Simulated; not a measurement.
# O8Mg2Na4Si2, PBE: a self-consistent calculation at fixed positions

Program: an electronic-structure code (development build), plane waves with its own PAW datasets. The cell is strained, with displaced atoms. It was generated, and needn't be a real material.

## Input

Lengths are in Å, energies in eV and positions fractional. Keys for the starting density, mixing and convergence are left out.

```yaml
crystal:
  lattice:
    - [7.033576, 0.001343, 0.002335]
    - [0.00105, 5.499923, -0.005652]
    - [0.004508, -0.00542, 5.273397]
  atoms:
    - { symbol: O, position: [0.71408, 0.601175, 0.436871] }
    - { symbol: O, position: [0.213964, 0.406714, 0.930185] }
    - { symbol: O, position: [0.273394, 0.713051, 0.305672] }
    - { symbol: O, position: [0.773845, 0.297554, 0.819555] }
    - { symbol: Mg, position: [0.004062, 0.187353, 0.99791] }
    - { symbol: Mg, position: [0.503207, 0.822242, 0.49306] }
    - { symbol: O, position: [0.945464, 0.204865, 0.351044] }
    - { symbol: O, position: [0.438485, 0.78646, 0.854066] }
    - { symbol: O, position: [0.56679, 0.156148, 0.416565] }
    - { symbol: O, position: [0.056123, 0.85052, 0.921666] }
    - { symbol: Na, position: [0.491667, 0.182079, 0.98796] }
    - { symbol: Na, position: [0.998519, 0.811697, 0.492703] }
    - { symbol: Na, position: [0.754553, 0.681853, 0.988907] }
    - { symbol: Na, position: [0.257577, 0.336659, 0.481984] }
    - { symbol: Si, position: [0.250043, 0.66858, 0.989172] }
    - { symbol: Si, position: [0.739256, 0.307402, 0.507639] }
kpoints:
  mp_grid: { grid: [3, 4, 4], shift: [0.5, 0.5, 0.0] }
magnetization:
  spin_polarized: false
scf:
  occupations: { method: fermi_dirac }
  lower_state_search: "off"
hamiltonian:
  pseudopotentials: { kind: paw }
  xc: pbe
basis:
  ecutwfc: 420
```

## Result

- Free energy: -15622.7421 eV per cell, -976.4214 eV per atom (its zero depends on the PAW datasets)
- Energy extrapolated to zero smearing: -15622.7421 eV per cell
- Valence electrons: 112
- k-points at the start of the run: 24
- Spin: not polarised

Electrons near each atom are the smooth valence density's integral over a sphere (radii in Å: O 0.95, Mg 1.40, Na 1.40, Si 1.40). The spheres may overlap, only waves up to 11 Å⁻¹ are summed, and the values aren't ionic charges.

| Atom | Electrons |
|---|---|
| O 1 | 5.83 |
| O 2 | 5.97 |
| O 3 | 5.82 |
| O 4 | 5.83 |
| Mg 5 | 10.02 |
| Mg 6 | 9.91 |
| O 7 | 5.77 |
| O 8 | 5.84 |
| O 9 | 5.92 |
| O 10 | 5.80 |
| Na 11 | 8.46 |
| Na 12 | 8.49 |
| Na 13 | 8.39 |
| Na 14 | 8.39 |
| Si 15 | 7.32 |
| Si 16 | 6.91 |

Long-wave Fourier components of the smooth valence density, as the integral over the cell of the density times exp(-iG·r), in electrons:

| h k l | d, Å | Re | Im |
|---|---|---|---|
| 1 0 0 | 7.034 | 0.00 | -0.26 |
| 0 1 0 | 5.500 | 0.95 | 0.56 |
| 0 0 1 | 5.273 | 0.54 | -0.32 |
| 1 1 0 | 4.333 | 0.80 | -4.02 |
| 1 -1 0 | 4.332 | -0.91 | 5.66 |
| 1 0 1 | 4.222 | 5.44 | -2.14 |
| 1 0 -1 | 4.217 | 9.12 | 0.22 |
| 0 1 -1 | 3.810 | 0.62 | -7.17 |
| 0 1 1 | 3.803 | -0.35 | -8.32 |
| 2 0 0 | 3.517 | 8.57 | -0.68 |
| 1 -1 1 | 3.351 | 3.85 | -2.13 |
| 1 1 -1 | 3.349 | 0.17 | -1.91 |
| 1 1 1 | 3.346 | 2.57 | -3.08 |
| 1 -1 -1 | 3.343 | 0.05 | -0.85 |

This state isn't known to be the ground state.
